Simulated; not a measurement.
# Ag3Sn3Ho3, PBE +U: a self-consistent calculation at fixed positions

Program: an electronic-structure code (development build), plane waves with its own PAW datasets. The cell is a known structure type with other elements put in, then strained and with its atoms displaced. It was generated, and needn't be a real material.

## Input

Lengths are in Å, energies in eV and positions fractional. Keys for the starting density, mixing and convergence are left out.

```yaml
crystal:
  lattice:
    - [2.447966, 4.26719, -0.01519]
    - [-2.477466, 4.284221, -0.030078]
    - [0.03378, -0.059301, 10.827089]
  atoms:
    - { symbol: Ag, position: [0.339133, 0.335602, 0.188669] }
    - { symbol: Ag, position: [0.315817, 0.357558, 0.822033] }
    - { symbol: Sn, position: [0.342266, 0.344801, 0.498887] }
    - { symbol: Ho, position: [0.006124, 0.997883, 0.336228], spin: 4.0 }
    - { symbol: Ho, position: [0.998567, 0.996193, 0.66419], spin: -4.0 }
    - { symbol: Ho, position: [0.993235, 0.993626, 0.992069], spin: -4.0 }
    - { symbol: Ag, position: [0.685729, 0.66566, 0.509933] }
    - { symbol: Sn, position: [0.654188, 0.671501, 0.137158] }
    - { symbol: Sn, position: [0.664473, 0.662746, 0.851676] }
kpoints:
  mp_grid: { grid: [4, 4, 2], shift: [0.0, 0.5, 0.5] }
magnetization:
  spin_polarized: true
scf:
  occupations: { method: fermi_dirac, width: 0.0859 }
hamiltonian:
  pseudopotentials: { kind: paw }
  xc: pbe
  hubbard:
    sites: [{ species: Ho, l: f, u_eff: 4.12 }]
    projectors: all-electron-ortho-atomic
basis:
  ecutwfc: 420
```

## Result

- Free energy: -74805.4817 eV per cell, -8311.7202 eV per atom (its zero depends on the PAW datasets)
- Energy extrapolated to zero smearing: -74805.3925 eV per cell
- Valence electrons: 162
- k-points at the start of the run: 16
- Spin: collinear
- Total spin moment of the cell: about -3.4 μB

Electrons near each atom are the smooth valence density's integral over a sphere (radii in Å: Ag 1.40, Sn 1.40, Ho 1.40). The spheres may overlap, only waves up to 11 Å⁻¹ are summed, and the values aren't ionic charges. The spin moments are the program's own, from other spheres that don't overlap.

| Atom | Electrons | Spin moment, μB |
|---|---|---|
| Ag 1 | 18.04 | 0.00 |
| Ag 2 | 18.08 | 0.00 |
| Sn 3 | 12.32 | 0.00 |
| Ho 4 | 18.85 | 3.33 |
| Ho 5 | 18.87 | -3.32 |
| Ho 6 | 18.90 | -3.35 |
| Ag 7 | 18.08 | 0.00 |
| Sn 8 | 12.29 | 0.00 |
| Sn 9 | 12.33 | 0.01 |

Long-wave Fourier components of the smooth valence density, as its integral over the cell times exp(-iG·r), in electrons:

| h k l | d, Å | Re | Im |
|---|---|---|---|
| 0 0 1 | 10.826 | -0.71 | 2.16 |
| 0 0 2 | 5.413 | 1.77 | 1.03 |
| 0 1 0 | 4.281 | 7.65 | -1.23 |
| 1 1 0 | 4.275 | 12.2 | 7.62 |
| 1 0 0 | 4.255 | 11.8 | -3.96 |
| 0 1 -1 | 3.995 | 2.14 | -1.67 |
| 1 1 -1 | 3.991 | 0.10 | 3.44 |
| 0 1 1 | 3.966 | -3.11 | -4.70 |
| 1 1 1 | 3.962 | 1.57 | 3.67 |
| 1 0 -1 | 3.961 | 0.18 | -7.17 |
| 1 0 1 | 3.960 | -3.16 | -1.89 |
| 0 0 3 | 3.609 | -22.0 | 5.53 |
| 0 1 -2 | 3.375 | -1.16 | 16.0 |
| 1 1 -2 | 3.373 | 1.60 | -16.0 |

This state isn't known to be the ground state. An open f shell has many self-consistent states, and a run often ends in a higher one.
